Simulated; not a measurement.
# Sc, a composed functional: a self-consistent calculation at fixed positions

Program: an electronic-structure code (development build), plane waves with its own PAW datasets. The system is an isolated atom, molecule or cluster in a periodic box.

## Input

Lengths are in Å, energies in eV and positions fractional. Keys for the starting density, mixing and convergence are left out.

```yaml
crystal:
  lattice:
    - [9.043573, 0.0, 0.0]
    - [0.0, 9.23179, 0.0]
    - [0.0, 0.0, 9.472982]
  atoms:
    - { symbol: Sc, position: [0.5, 0.5, 0.5], spin: 1.0 }
kpoints:
  mp_grid: { grid: [1, 1, 1], shift: [0.0, 0.0, 0.0] }
magnetization:
  spin_polarized: true
scf:
  occupations: { method: fermi_dirac, width: 0.0131 }
hamiltonian:
  pseudopotentials: { kind: paw }
  xc: { exchange: r2scan, correlation: pbe }
basis:
  ecutwfc: 500
```

## Result

- Free energy: -2136.2842 eV per cell, -2136.2842 eV per atom (its zero depends on the PAW datasets)
- Energy extrapolated to zero smearing: -2136.2842 eV per cell
- Valence electrons: 11
- k-points at the start of the run: 1
- Spin: collinear
- Total spin moment of the cell: about 1.0 μB

Electrons near each atom are the smooth valence density's integral over a sphere (radii in Å: Sc 1.40). The spheres may overlap, only waves up to 11 Å⁻¹ are summed, and the values aren't ionic charges. The spin moments are the program's own, from other spheres that don't overlap.

| Atom | Electrons | Spin moment, μB |
|---|---|---|
| Sc 1 | 9.25 | 1.00 |

Long-wave Fourier components of the smooth valence density, as its integral over the cell times exp(-iG·r), in electrons:

| h k l | d, Å | Re | Im |
|---|---|---|---|
| 0 0 1 | 9.473 | -10.1 | 0.00 |
| 0 1 0 | 9.232 | -10.1 | 0.00 |
| 1 0 0 | 9.044 | -10.0 | 0.00 |
| 0 1 1 | 6.612 | 9.35 | 0.00 |
| 0 1 -1 | 6.612 | 9.35 | 0.00 |
| 1 0 1 | 6.541 | 9.31 | 0.00 |
| 1 0 -1 | 6.541 | 9.31 | 0.00 |
| 1 1 0 | 6.460 | 9.27 | 0.00 |
| 1 -1 0 | 6.460 | 9.27 | 0.00 |
| 1 1 1 | 5.337 | -8.69 | 0.00 |
| 1 1 -1 | 5.337 | -8.69 | 0.00 |
| 1 -1 1 | 5.337 | -8.69 | 0.00 |
| 1 -1 -1 | 5.337 | -8.69 | 0.00 |
| 0 0 2 | 4.737 | 8.36 | 0.00 |

A later search on this cell and these settings reached a state 1.6 meV per atom lower, so the state above isn't the ground state.
